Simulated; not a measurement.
# LiN2H6, PBE: a self-consistent calculation at fixed positions

Program: an electronic-structure code (development build), plane waves with its own PAW datasets. The system is an isolated atom, molecule or cluster in a periodic box.

## Input

Lengths are in Å, energies in eV and positions fractional. Keys for the starting density, mixing and convergence are left out.

```yaml
crystal:
  lattice:
    - [14.159673, 0.0, 0.0]
    - [0.0, 14.159673, 0.0]
    - [0.0, 0.0, 14.159673]
  atoms:
    - { symbol: Li, position: [0.5, 0.5, 0.5] }
    - { symbol: "N", position: [0.5, 0.5, 0.628719074] }
    - { symbol: H, position: [0.5, 0.567205745, 0.654651876] }
    - { symbol: H, position: [0.441798118, 0.466397128, 0.654651876] }
    - { symbol: H, position: [0.558201882, 0.466397128, 0.654651876] }
    - { symbol: "N", position: [0.5, 0.5, 0.371280926] }
    - { symbol: H, position: [0.5, 0.567205745, 0.345348124] }
    - { symbol: H, position: [0.558201882, 0.466397128, 0.345348124] }
    - { symbol: H, position: [0.441798118, 0.466397128, 0.345348124] }
kpoints:
  mp_grid: { grid: [1, 1, 1], shift: [0.0, 0.0, 0.0] }
magnetization:
  spin_polarized: false
scf:
  occupations: { method: gaussian, width: 0.0276 }
  lower_state_search: "off"
hamiltonian:
  pseudopotentials: { kind: paw }
  xc: pbe
total_charge: 1
basis:
  ecutwfc: 420
```

## Result

- Free energy: -1067.2279 eV per cell, -118.5809 eV per atom (its zero depends on the PAW datasets)
- Energy extrapolated to zero smearing: -1067.2279 eV per cell
- Valence electrons: 18
- k-points at the start of the run: 1
- Spin: not polarised

Electrons near each atom are the smooth valence density's integral over a sphere (radii in Å: Li 1.40, N 1.02, H 0.66). The spheres may overlap, only waves up to 11 Å⁻¹ are summed, and the values aren't ionic charges.

| Atom | Electrons |
|---|---|
| Li 1 | 3.55 |
| N 2 | 5.51 |
| H 3 | 0.94 |
| H 4 | 0.94 |
| H 5 | 0.94 |
| N 6 | 5.51 |
| H 7 | 0.94 |
| H 8 | 0.94 |
| H 9 | 0.94 |

Long-wave Fourier components of the smooth valence density, as its integral over the cell times exp(-iG·r), in electrons:

| h k l | d, Å | Re | Im |
|---|---|---|---|
| 0 0 1 | 14.160 | -12.4 | 0.00 |
| 0 1 0 | 14.160 | -17.5 | -0.01 |
| 1 0 0 | 14.160 | -17.5 | 0.00 |
| 0 1 1 | 10.012 | 12.1 | 0.01 |
| 0 1 -1 | 10.012 | 12.1 | 0.01 |
| 1 0 1 | 10.012 | 12.1 | 0.00 |
| 1 0 -1 | 10.012 | 12.1 | 0.00 |
| 1 1 0 | 10.012 | 17.0 | -0.02 |
| 1 -1 0 | 10.012 | 17.0 | 0.02 |
| 1 1 1 | 8.175 | -11.8 | 0.01 |
| 1 1 -1 | 8.175 | -11.8 | 0.01 |
| 1 -1 1 | 8.175 | -11.8 | -0.01 |
| 1 -1 -1 | 8.175 | -11.8 | -0.01 |
| 0 0 2 | 7.080 | 0.37 | 0.00 |

This state isn't known to be the ground state.
